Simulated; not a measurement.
# Y4As4Sr2Ga2H2Si2, r2SCAN: a self-consistent calculation at fixed positions

Program: an electronic-structure code (development build), plane waves with its own PAW datasets. The cell is a stack of two films. It was generated, and needn't be a real material.

## Input

Lengths are in Å, energies in eV and positions fractional. Keys for the starting density, mixing and convergence are left out.

```yaml
crystal:
  lattice:
    - [4.162888, -0.026638, -0.113881]
    - [-0.029258, 4.675823, -0.115022]
    - [-0.510261, -0.469218, 19.357865]
  atoms:
    - { symbol: "Y", position: [0.549461, 0.40827, 0.077151] }
    - { symbol: "Y", position: [0.015614, 0.926133, 0.208758] }
    - { symbol: "Y", position: [0.59717, 0.402758, 0.341772] }
    - { symbol: "Y", position: [0.006805, 0.90409, 0.489864] }
    - { symbol: As, position: [0.058813, 0.882198, 0.065359] }
    - { symbol: As, position: [0.508277, 0.363937, 0.205367] }
    - { symbol: As, position: [0.034857, 0.854249, 0.350489] }
    - { symbol: As, position: [0.536419, 0.361119, 0.48486] }
    - { symbol: Sr, position: [0.82053, 0.246943, 0.588326] }
    - { symbol: Sr, position: [0.355193, 0.266527, 0.807644] }
    - { symbol: Ga, position: [0.866968, 0.792064, 0.740129] }
    - { symbol: Ga, position: [0.351324, 0.791615, 0.954139] }
    - { symbol: H, position: [0.854375, 0.162906, 0.735515] }
    - { symbol: H, position: [0.403449, 0.121807, 0.959604] }
    - { symbol: Si, position: [0.365952, 0.726698, 0.656704] }
    - { symbol: Si, position: [0.879337, 0.751367, 0.88611] }
kpoints:
  mp_grid: { grid: [4, 4, 1], shift: [0.5, 0.5, 0.5] }
magnetization:
  spin_polarized: false
scf:
  occupations: { method: fermi_dirac, width: 0.0114 }
  lower_state_search: "off"
hamiltonian:
  pseudopotentials: { kind: paw }
  xc: r2scan
basis:
  ecutwfc: 500
```

## Result

- Free energy: -50906.2909 eV per cell, -3181.6432 eV per atom (its zero depends on the PAW datasets)
- Energy extrapolated to zero smearing: -50906.2905 eV per cell
- Valence electrons: 160
- k-points at the start of the run: 8
- Spin: not polarised

Electrons near each atom are the smooth valence density's integral over a sphere (radii in Å: Y 1.40, As 1.40, Sr 1.40, Ga 1.40, H 0.66, Si 1.40). The spheres may overlap, only waves up to 11 Å⁻¹ are summed, and the values aren't ionic charges.

| Atom | Electrons |
|---|---|
| Y 1 | 8.83 |
| Y 2 | 8.80 |
| Y 3 | 8.83 |
| Y 4 | 8.90 |
| As 5 | 14.16 |
| As 6 | 14.42 |
| As 7 | 14.28 |
| As 8 | 14.41 |
| Sr 9 | 8.39 |
| Sr 10 | 7.99 |
| Ga 11 | 12.02 |
| Ga 12 | 12.34 |
| H 13 | 0.66 |
| H 14 | 0.69 |
| Si 15 | 3.05 |
| Si 16 | 3.13 |

Long-wave Fourier components of the smooth valence density, as its integral over the cell times exp(-iG·r), in electrons:

| h k l | d, Å | Re | Im |
|---|---|---|---|
| 0 0 1 | 19.319 | -1.80 | -20.8 |
| 0 0 2 | 9.659 | 4.54 | -0.89 |
| 0 0 3 | 6.440 | -5.17 | -12.9 |
| 0 0 4 | 4.830 | 18.3 | -4.21 |
| 0 1 0 | 4.671 | 6.90 | 9.35 |
| 0 1 -1 | 4.593 | 12.8 | 13.6 |
| 0 1 1 | 4.490 | -0.80 | 20.2 |
| 0 1 -2 | 4.289 | 13.3 | 0.33 |
| 1 0 0 | 4.158 | 0.29 | 1.79 |
| 0 1 2 | 4.126 | -7.96 | 3.45 |
| 1 0 -1 | 4.111 | -1.83 | -21.6 |
| 1 0 1 | 4.021 | -8.20 | -15.9 |
| 1 0 -2 | 3.897 | -14.4 | -7.08 |
| 0 1 -3 | 3.873 | -1.41 | 34.1 |

This state isn't known to be the ground state.
